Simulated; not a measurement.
# Re3SbS4, r2SCAN with spin-orbit coupling: a self-consistent calculation at fixed positions

Program: an electronic-structure code (development build), plane waves with its own PAW datasets. The cell is a known structure type with other elements put in, at an estimated volume. It was generated, and needn't be a real material.

## Input

Lengths are in Å, energies in eV and positions fractional. Keys for the starting density, mixing and convergence are left out.

```yaml
crystal:
  lattice:
    - [0.0, 5.367805, 0.0]
    - [5.367805, 0.0, 0.0]
    - [2.683903, 2.683903, -5.359831]
  atoms:
    - { symbol: Re, position: [0.5, 0.5, 0.0] }
    - { symbol: Re, position: [0.75, 0.25, 0.5] }
    - { symbol: Re, position: [0.25, 0.75, 0.5] }
    - { symbol: Sb, position: [0.0, 0.0, 0.0] }
    - { symbol: S, position: [0.387, 0.387, 0.736] }
    - { symbol: S, position: [0.613, 0.123, 0.264] }
    - { symbol: S, position: [0.877, 0.877, 0.736] }
    - { symbol: S, position: [0.123, 0.613, 0.264] }
kpoints:
  mp_grid: { grid: [4, 4, 4], shift: [0.0, 0.0, 0.5] }
magnetization:
  noncollinear: true
  spin_orbit: true
scf:
  occupations: { method: fermi_dirac }
hamiltonian:
  pseudopotentials: { kind: paw_fr }
  xc: r2scan
basis:
  ecutwfc: 500
```

## Result

- Free energy: -42675.2958 eV per cell, -5334.4120 eV per atom (its zero depends on the PAW datasets)
- Energy extrapolated to zero smearing: -42675.2271 eV per cell
- Valence electrons: 84
- k-points at the start of the run: 11
- Spin: spinor wavefunctions, with every site's spin moment under 0.01 μB

Electrons near each atom are the smooth valence density's integral over a sphere (radii in Å: Re 1.40, Sb 1.40, S 1.32). The spheres may overlap, only waves up to 11 Å⁻¹ are summed, and the values aren't ionic charges.

| Atom | Electrons |
|---|---|
| Re 1 | 13.78 |
| Re 2 | 13.97 |
| Re 3 | 13.97 |
| Sb 4 | 13.34 |
| S 5 | 5.90 |
| S 6 | 5.90 |
| S 7 | 5.90 |
| S 8 | 5.90 |

Long-wave Fourier components of the smooth valence density, as its integral over the cell times exp(-iG·r), in electrons:

| h k l | d, Å | Re | Im |
|---|---|---|---|
| 0 0 1 | 5.360 | -1.63 | 0.00 |
| 0 1 0 | 4.800 | -0.33 | 0.00 |
| 0 1 1 | 4.800 | -0.33 | 0.00 |
| 1 0 0 | 4.800 | -0.33 | 0.00 |
| 1 0 1 | 4.800 | -0.33 | 0.00 |
| 1 1 1 | 3.796 | 0.24 | 0.00 |
| 1 -1 0 | 3.796 | 0.24 | 0.00 |
| 1 1 2 | 3.098 | 34.6 | -10.9 |
| 1 -1 1 | 3.098 | 34.6 | 10.9 |
| 1 1 0 | 3.098 | 34.6 | 10.9 |
| 1 -1 -1 | 3.098 | 34.6 | -10.9 |
| 0 1 2 | 2.974 | 0.84 | 0.00 |
| 1 0 2 | 2.974 | 0.84 | 0.00 |
| 0 1 -1 | 2.974 | 0.84 | 0.00 |

This state isn't known to be the ground state.
